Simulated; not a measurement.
# Li2SrTeO6, r2SCAN: a self-consistent calculation at fixed positions

Program: an electronic-structure code (development build), plane waves with its own PAW datasets. The cell is a known structure type with other elements put in, at an estimated volume. It was generated, and needn't be a real material.

## Input

Lengths are in Å, energies in eV and positions fractional. Keys for the starting density, mixing and convergence are left out.

```yaml
crystal:
  lattice:
    - [5.433904, 0.0, 0.0]
    - [-2.716952, 4.705906, 0.0]
    - [-2.716952, 1.568635, 4.849402]
  atoms:
    - { symbol: Li, position: [0.29, 0.71, 0.87] }
    - { symbol: Li, position: [0.76, 0.24, 0.28] }
    - { symbol: Sr, position: [0.993, 0.007, 0.979] }
    - { symbol: Te, position: [0.5, 0.5, 0.5] }
    - { symbol: O, position: [0.126, 0.278, 0.231] }
    - { symbol: O, position: [0.722, 0.617, 0.231] }
    - { symbol: O, position: [0.383, 0.874, 0.231] }
    - { symbol: O, position: [0.228, 0.386, 0.728] }
    - { symbol: O, position: [0.614, 0.114, 0.728] }
    - { symbol: O, position: [0.886, 0.772, 0.728] }
kpoints:
  mp_grid: { grid: [4, 4, 4], shift: [0.0, 0.0, 0.0] }
magnetization:
  spin_polarized: false
scf:
  occupations: { method: fermi_dirac }
  lower_state_search: "off"
hamiltonian:
  pseudopotentials: { kind: paw }
  xc: r2scan
basis:
  ecutwfc: 500
```

## Result

- Free energy: -14367.0801 eV per cell, -1436.7080 eV per atom (its zero depends on the PAW datasets)
- Energy extrapolated to zero smearing: -14366.9135 eV per cell
- Valence electrons: 68
- k-points at the start of the run: 14
- Spin: not polarised

Electrons near each atom are the smooth valence density's integral over a sphere (radii in Å: Li 1.40, Sr 1.40, Te 1.40, O 0.95). The spheres may overlap, only waves up to 11 Å⁻¹ are summed, and the values aren't ionic charges.

| Atom | Electrons |
|---|---|
| Li 1 | 2.97 |
| Li 2 | 3.00 |
| Sr 3 | 8.87 |
| Te 4 | 14.17 |
| O 5 | 5.60 |
| O 6 | 5.60 |
| O 7 | 5.60 |
| O 8 | 5.61 |
| O 9 | 5.61 |
| O 10 | 5.61 |

Long-wave Fourier components of the smooth valence density, as its integral over the cell times exp(-iG·r), in electrons:

| h k l | d, Å | Re | Im |
|---|---|---|---|
| 0 0 1 | 4.849 | -4.38 | 0.29 |
| 1 0 0 | 4.478 | -5.82 | -0.07 |
| 1 -1 -1 | 4.478 | -5.82 | 0.07 |
| 0 1 0 | 4.478 | -5.82 | 0.07 |
| 1 0 -1 | 3.951 | 16.7 | -4.09 |
| 1 -1 0 | 3.951 | 16.7 | 4.09 |
| 0 1 1 | 3.951 | 16.7 | 4.09 |
| 0 1 -1 | 2.878 | 12.6 | 0.10 |
| 1 0 1 | 2.878 | 12.6 | -0.10 |
| 1 -1 -2 | 2.878 | 12.6 | 0.10 |
| 1 1 0 | 2.717 | 4.19 | 0.31 |
| 1 -2 -1 | 2.717 | 4.19 | 0.31 |
| 2 -1 -1 | 2.717 | 4.19 | -0.31 |
| 1 0 -2 | 2.475 | -4.89 | -1.63 |

This state isn't known to be the ground state.
